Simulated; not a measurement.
# S12Se, a composed functional: a self-consistent calculation at fixed positions

Program: an electronic-structure code (development build), plane waves with its own PAW datasets. The cell is a crystal's, with a point defect. It was generated, and needn't be a real material.

## Input

Lengths are in Å, energies in eV and positions fractional. Keys for the starting density, mixing and convergence are left out.

```yaml
crystal:
  lattice:
    - [5.734663, 9.908432, 0.013018]
    - [-0.016019, 0.015196, 4.540535]
    - [5.774685, -3.3279, -1.544844]
  atoms:
    - { symbol: S, position: [0.173421, 0.081751, 0.926038] }
    - { symbol: S, position: [0.680793, 0.596773, 0.436119] }
    - { symbol: S, position: [0.384986, 0.510111, 0.281946] }
    - { symbol: S, position: [0.887277, 0.036545, 0.768112] }
    - { symbol: S, position: [0.453258, 0.703644, 0.780613] }
    - { symbol: S, position: [0.942144, 0.17434, 0.26926] }
    - { symbol: S, position: [0.340988, 0.430359, 0.583117] }
    - { symbol: S, position: [0.842053, 0.902457, 0.064469] }
    - { symbol: S, position: [0.105594, 0.967456, 0.211306] }
    - { symbol: S, position: [0.615266, 0.492303, 0.728052] }
    - { symbol: S, position: [0.050928, 0.821337, 0.723885] }
    - { symbol: S, position: [0.545525, 0.324137, 0.216148] }
    - { symbol: Se, position: [0.718885, 0.323388, 0.992998] }
kpoints:
  mp_grid: { grid: [2, 4, 3], shift: [0.0, 0.5, 0.5] }
magnetization:
  spin_polarized: false
scf:
  occupations: { method: fermi_dirac }
  lower_state_search: "off"
hamiltonian:
  pseudopotentials: { kind: paw }
  xc: { exchange: rpbe, correlation: lda }
basis:
  ecutwfc: 420
```

## Result

- Free energy: -16576.8240 eV per cell, -1275.1403 eV per atom (its zero depends on the PAW datasets)
- Energy extrapolated to zero smearing: -16576.7676 eV per cell
- Valence electrons: 88
- k-points at the start of the run: 12
- Spin: not polarised

Electrons near each atom are the smooth valence density's integral over a sphere (radii in Å: S 1.32, Se 1.40). The spheres may overlap, only waves up to 11 Å⁻¹ are summed, and the values aren't ionic charges.

| Atom | Electrons |
|---|---|
| S 1 | 5.26 |
| S 2 | 5.16 |
| S 3 | 5.42 |
| S 4 | 5.36 |
| S 5 | 5.49 |
| S 6 | 5.56 |
| S 7 | 5.38 |
| S 8 | 5.46 |
| S 9 | 5.31 |
| S 10 | 5.43 |
| S 11 | 5.42 |
| S 12 | 5.44 |
| Se 13 | 14.99 |

Long-wave Fourier components of the smooth valence density, as its integral over the cell times exp(-iG·r), in electrons:

| h k l | d, Å | Re | Im |
|---|---|---|---|
| 1 0 0 | 11.448 | -2.68 | 15.6 |
| 0 0 1 | 6.658 | 15.2 | 1.66 |
| 1 0 1 | 5.761 | 5.34 | 12.5 |
| 1 0 -1 | 5.750 | 4.89 | 13.7 |
| 2 0 0 | 5.724 | -4.38 | -3.84 |
| 0 1 0 | 4.418 | -5.54 | -10.5 |
| 2 0 1 | 4.345 | -10.1 | -6.42 |
| 2 0 -1 | 4.336 | -12.0 | -4.67 |
| 0 1 -1 | 4.148 | 15.0 | -11.9 |
| 1 1 0 | 4.126 | 34.5 | -3.44 |
| 1 -1 0 | 4.118 | 14.3 | -8.04 |
| 1 1 -1 | 3.901 | 10.7 | -3.91 |
| 1 -1 1 | 3.898 | -10.2 | -9.29 |
| 3 0 0 | 3.816 | 6.59 | -10.9 |

This state isn't known to be the ground state.
